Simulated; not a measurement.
# Tm2As4Cu2, PBE: a self-consistent calculation at fixed positions

Program: an electronic-structure code (development build), plane waves with its own PAW datasets. The cell is a slab in vacuum. It was generated, and needn't be a real material.

## Input

Lengths are in Å, energies in eV and positions fractional. Keys for the starting density, mixing and convergence are left out.

```yaml
crystal:
  lattice:
    - [3.89705, 0.0, 0.0]
    - [0.583703, -9.913087, 0.0]
    - [0.0, 0.0, 19.01433335]
  atoms:
    - { symbol: Tm, position: [0.264531, 0.239803, 0.54682453], spin: 2.0 }
    - { symbol: Tm, position: [0.758787, 0.755249, 0.44887757], spin: 2.0 }
    - { symbol: As, position: [0.721398, 0.011952, 0.54555093] }
    - { symbol: As, position: [0.275092, 0.012495, 0.44746804] }
    - { symbol: As, position: [0.741154, 0.34408, 0.4484625] }
    - { symbol: As, position: [0.243343, 0.668031, 0.54931761] }
    - { symbol: Cu, position: [0.749365, 0.499016, 0.55296881], spin: 1.0 }
    - { symbol: Cu, position: [0.257542, 0.51586, 0.44703119], spin: 1.0 }
kpoints:
  mp_grid: { grid: [5, 2, 1], shift: [0.0, 0.5, 0.0] }
magnetization:
  spin_polarized: true
scf:
  occupations: { method: fermi_dirac, width: 0.0542 }
hamiltonian:
  pseudopotentials: { kind: paw }
  xc: pbe
efield:
  axis: 3
  dipole_correction: true
basis:
  ecutwfc: 420
```

## Result

- Free energy: -58498.5020 eV per cell, -7312.3128 eV per atom (its zero depends on the PAW datasets)
- Energy extrapolated to zero smearing: -58498.4050 eV per cell
- Valence electrons: 144
- k-points at the start of the run: 5
- Spin: collinear
- Total spin moment of the cell: about 2.8 μB

Electrons near each atom are the smooth valence density's integral over a sphere (radii in Å: Tm 1.40, As 1.40, Cu 1.40). The spheres may overlap, only waves up to 11 Å⁻¹ are summed, and the values aren't ionic charges. The spin moments are the program's own, from other spheres that don't overlap.

| Atom | Electrons | Spin moment, μB |
|---|---|---|
| Tm 1 | 20.86 | 1.33 |
| Tm 2 | 20.83 | 1.32 |
| As 3 | 13.94 | 0.01 |
| As 4 | 13.87 | 0.01 |
| As 5 | 13.97 | 0.01 |
| As 6 | 14.02 | 0.01 |
| Cu 7 | 18.40 | 0.01 |
| Cu 8 | 18.44 | 0.01 |

Long-wave Fourier components of the smooth valence density, as the integral over the cell of the density times exp(-iG·r), in electrons:

| h k l | d, Å | Re | Im |
|---|---|---|---|
| 0 0 1 | 19.014 | -135 | -1.40 |
| 0 1 0 | 9.913 | -21.2 | 0.13 |
| 0 0 2 | 9.507 | 111 | 2.31 |
| 0 1 1 | 8.790 | 25.6 | -0.03 |
| 0 1 -1 | 8.790 | 13.9 | 0.05 |
| 0 1 2 | 6.862 | -26.7 | -0.41 |
| 0 1 -2 | 6.862 | -4.76 | -0.37 |
| 0 0 3 | 6.338 | -76.4 | -2.40 |
| 0 1 3 | 5.340 | 24.7 | 1.15 |
| 0 1 -3 | 5.340 | -4.98 | 0.68 |
| 0 2 0 | 4.957 | 8.95 | -7.39 |
| 0 2 1 | 4.796 | -1.36 | 6.69 |
| 0 2 -1 | 4.796 | -15.0 | 7.36 |
| 0 0 4 | 4.754 | 37.0 | 1.62 |

This state isn't known to be the ground state. An open f shell has many self-consistent states, and a run often ends in a higher one.
